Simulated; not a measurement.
# ZrRb2Br6, r2SCAN: a self-consistent calculation at fixed positions

Program: an electronic-structure code (development build), plane waves with its own PAW datasets. The cell is a known structure type with other elements put in, at an estimated volume. It was generated, and needn't be a real material.

## Input

Lengths are in Å, energies in eV and positions fractional. Keys for the starting density, mixing and convergence are left out.

```yaml
crystal:
  lattice:
    - [0.0, 5.36633, 5.36633]
    - [5.36633, 0.0, 5.36633]
    - [5.36633, 5.36633, 0.0]
  atoms:
    - { symbol: Zr, position: [0.0, 0.0, 0.0] }
    - { symbol: Rb, position: [0.25, 0.25, 0.25] }
    - { symbol: Rb, position: [0.75, 0.75, 0.75] }
    - { symbol: Br, position: [0.76, 0.24, 0.24] }
    - { symbol: Br, position: [0.24, 0.76, 0.24] }
    - { symbol: Br, position: [0.24, 0.76, 0.76] }
    - { symbol: Br, position: [0.76, 0.24, 0.76] }
    - { symbol: Br, position: [0.24, 0.24, 0.76] }
    - { symbol: Br, position: [0.76, 0.76, 0.24] }
kpoints:
  mp_grid: { grid: [3, 3, 3], shift: [0.0, 0.0, 0.0] }
magnetization:
  spin_polarized: false
scf:
  occupations: { method: fermi_dirac }
  lower_state_search: "off"
hamiltonian:
  pseudopotentials: { kind: paw }
  xc: r2scan
basis:
  ecutwfc: 500
```

## Result

- Free energy: -27524.8770 eV per cell, -3058.3197 eV per atom (its zero depends on the PAW datasets)
- Energy extrapolated to zero smearing: -27524.8770 eV per cell
- Valence electrons: 72
- k-points at the start of the run: 4
- Spin: not polarised

Electrons near each atom are the smooth valence density's integral over a sphere (radii in Å: Zr 1.40, Rb 1.40, Br 1.40). The spheres may overlap, only waves up to 11 Å⁻¹ are summed, and the values aren't ionic charges.

| Atom | Electrons |
|---|---|
| Zr 1 | 9.98 |
| Rb 2 | 7.43 |
| Rb 3 | 7.43 |
| Br 4 | 6.16 |
| Br 5 | 6.16 |
| Br 6 | 6.16 |
| Br 7 | 6.16 |
| Br 8 | 6.16 |
| Br 9 | 6.16 |

Long-wave Fourier components of the smooth valence density, as its integral over the cell times exp(-iG·r), in electrons:

| h k l | d, Å | Re | Im |
|---|---|---|---|
| 0 0 1 | 6.197 | 11.8 | 0.00 |
| 0 1 0 | 6.197 | 11.8 | 0.00 |
| 1 0 0 | 6.197 | 11.8 | 0.00 |
| 1 1 1 | 6.197 | 11.8 | 0.00 |
| 0 1 1 | 5.366 | 6.57 | 0.00 |
| 1 0 1 | 5.366 | 6.57 | 0.00 |
| 1 1 0 | 5.366 | 6.57 | 0.00 |
| 0 1 -1 | 3.795 | 9.81 | 0.00 |
| 1 0 -1 | 3.795 | 9.81 | 0.00 |
| 1 1 2 | 3.795 | 9.81 | 0.00 |
| 1 2 1 | 3.795 | 9.81 | 0.00 |
| 1 -1 0 | 3.795 | 9.81 | 0.00 |
| 2 1 1 | 3.795 | 9.81 | 0.00 |
| 1 1 -1 | 3.236 | 5.83 | 0.00 |

This state isn't known to be the ground state.
